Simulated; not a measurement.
# HPd, r2SCAN: a self-consistent calculation at fixed positions

Program: an electronic-structure code (development build), plane waves with its own PAW datasets. The cell is strained, with displaced atoms. It was generated, and needn't be a real material.

## Input

Lengths are in Å, energies in eV and positions fractional. Keys for the starting density, mixing and convergence are left out.

```yaml
crystal:
  lattice:
    - [0.022713, 2.057225, 1.969701]
    - [2.117643, -0.053439, 2.045853]
    - [2.058216, 2.07395, 0.005988]
  atoms:
    - { symbol: H, position: [0.990908, 0.016376, 0.997822] }
    - { symbol: Pd, position: [0.509167, 0.490952, 0.489202] }
kpoints:
  mp_grid: { grid: [8, 7, 8], shift: [0.0, 0.0, 0.5] }
magnetization:
  spin_polarized: false
scf:
  occupations: { method: fermi_dirac, width: 0.0833 }
  lower_state_search: "off"
hamiltonian:
  pseudopotentials: { kind: paw }
  xc: r2scan
basis:
  ecutwfc: 500
```

## Result

- Free energy: -7001.8062 eV per cell, -3500.9031 eV per atom (its zero depends on the PAW datasets)
- Energy extrapolated to zero smearing: -7001.8011 eV per cell
- Valence electrons: 19
- k-points at the start of the run: 224
- Spin: not polarised

Electrons near each atom are the smooth valence density's integral over a sphere (radii in Å: H 0.66, Pd 1.40). The spheres may overlap, only waves up to 11 Å⁻¹ are summed, and the values aren't ionic charges.

| Atom | Electrons |
|---|---|
| H 1 | 0.61 |
| Pd 2 | 17.41 |

Long-wave Fourier components of the smooth valence density, as the integral over the cell of the density times exp(-iG·r), in electrons:

| h k l | d, Å | Re | Im |
|---|---|---|---|
| 0 1 0 | 2.448 | -9.13 | -0.61 |
| 1 1 1 | 2.365 | -8.78 | -0.64 |
| 0 0 1 | 2.356 | -8.74 | -0.62 |
| 1 0 0 | 2.328 | -8.63 | 0.56 |
| 1 0 1 | 2.091 | 8.34 | 0.11 |
| 0 1 1 | 2.075 | 8.18 | 0.94 |
| 1 1 0 | 2.003 | 7.83 | -0.02 |
| 1 -1 0 | 1.485 | 4.31 | -0.43 |
| 0 1 -1 | 1.471 | 4.22 | -0.07 |
| 1 2 1 | 1.471 | 4.19 | 0.47 |
| 1 1 2 | 1.461 | 4.11 | 0.53 |
| 2 1 1 | 1.423 | 3.86 | 0.04 |
| 1 0 -1 | 1.413 | 3.76 | -0.44 |
| 1 -1 1 | 1.278 | -2.46 | 0.15 |

This state isn't known to be the ground state.
